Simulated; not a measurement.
# La2Si4Yb2, r2SCAN: a self-consistent calculation at fixed positions

Program: an electronic-structure code (development build), plane waves with its own PAW datasets. The cell is a known structure type with other elements put in, at an estimated volume. It was generated, and needn't be a real material.

## Input

Lengths are in Å, energies in eV and positions fractional. Keys for the starting density, mixing and convergence are left out.

```yaml
crystal:
  lattice:
    - [2.166391, 3.752297, 0.0]
    - [-2.166391, 3.752297, 0.0]
    - [0.0, 0.0, 11.809828]
  atoms:
    - { symbol: La, position: [0.0, 0.0, 0.1867] }
    - { symbol: La, position: [0.0, 0.0, 0.8133] }
    - { symbol: Si, position: [0.3333, 0.3334, 0.9935] }
    - { symbol: Si, position: [0.6667, 0.6666, 0.0065] }
    - { symbol: Si, position: [0.3333, 0.3334, 0.3593] }
    - { symbol: Si, position: [0.6667, 0.6666, 0.6407] }
    - { symbol: Yb, position: [0.3333, 0.3334, 0.583] }
    - { symbol: Yb, position: [0.6667, 0.6666, 0.417] }
kpoints:
  mp_grid: { grid: [5, 5, 2], shift: [0.0, 0.0, 0.5] }
magnetization:
  spin_polarized: false
scf:
  occupations: { method: fermi_dirac }
  lower_state_search: standard
hamiltonian:
  pseudopotentials: { kind: paw }
  xc: r2scan
basis:
  ecutwfc: 500
```

## Result

- Free energy: -42700.0482 eV per cell, -5337.5060 eV per atom (its zero depends on the PAW datasets)
- Energy extrapolated to zero smearing: -42699.8799 eV per cell
- Valence electrons: 86
- k-points at the start of the run: 15
- Spin: not polarised

Electrons near each atom are the smooth valence density's integral over a sphere (radii in Å: La 1.40, Si 1.40, Yb 1.40). The spheres may overlap, only waves up to 11 Å⁻¹ are summed, and the values aren't ionic charges.

| Atom | Electrons |
|---|---|
| La 1 | 8.15 |
| La 2 | 8.15 |
| Si 3 | 3.30 |
| Si 4 | 3.30 |
| Si 5 | 3.68 |
| Si 6 | 3.68 |
| Yb 7 | 22.35 |
| Yb 8 | 22.35 |

Long-wave Fourier components of the smooth valence density, as its integral over the cell times exp(-iG·r), in electrons:

| h k l | d, Å | Re | Im |
|---|---|---|---|
| 0 0 1 | 11.810 | -29.8 | 0.00 |
| 0 0 2 | 5.905 | 14.7 | 0.00 |
| 0 0 3 | 3.937 | -3.62 | 0.00 |
| 0 1 0 | 3.752 | -11.2 | 0.00 |
| 1 1 0 | 3.752 | -11.2 | 0.00 |
| 1 0 0 | 3.752 | -11.2 | 0.00 |
| 0 1 1 | 3.576 | 32.3 | 0.00 |
| 0 1 -1 | 3.576 | 5.82 | 0.00 |
| 1 1 1 | 3.576 | 5.80 | 0.00 |
| 1 1 -1 | 3.576 | 32.3 | 0.00 |
| 1 0 1 | 3.576 | 32.3 | 0.00 |
| 1 0 -1 | 3.576 | 5.80 | 0.00 |
| 0 1 2 | 3.167 | -38.4 | 0.00 |
| 0 1 -2 | 3.167 | 7.22 | 0.00 |

This state isn't known to be the ground state.
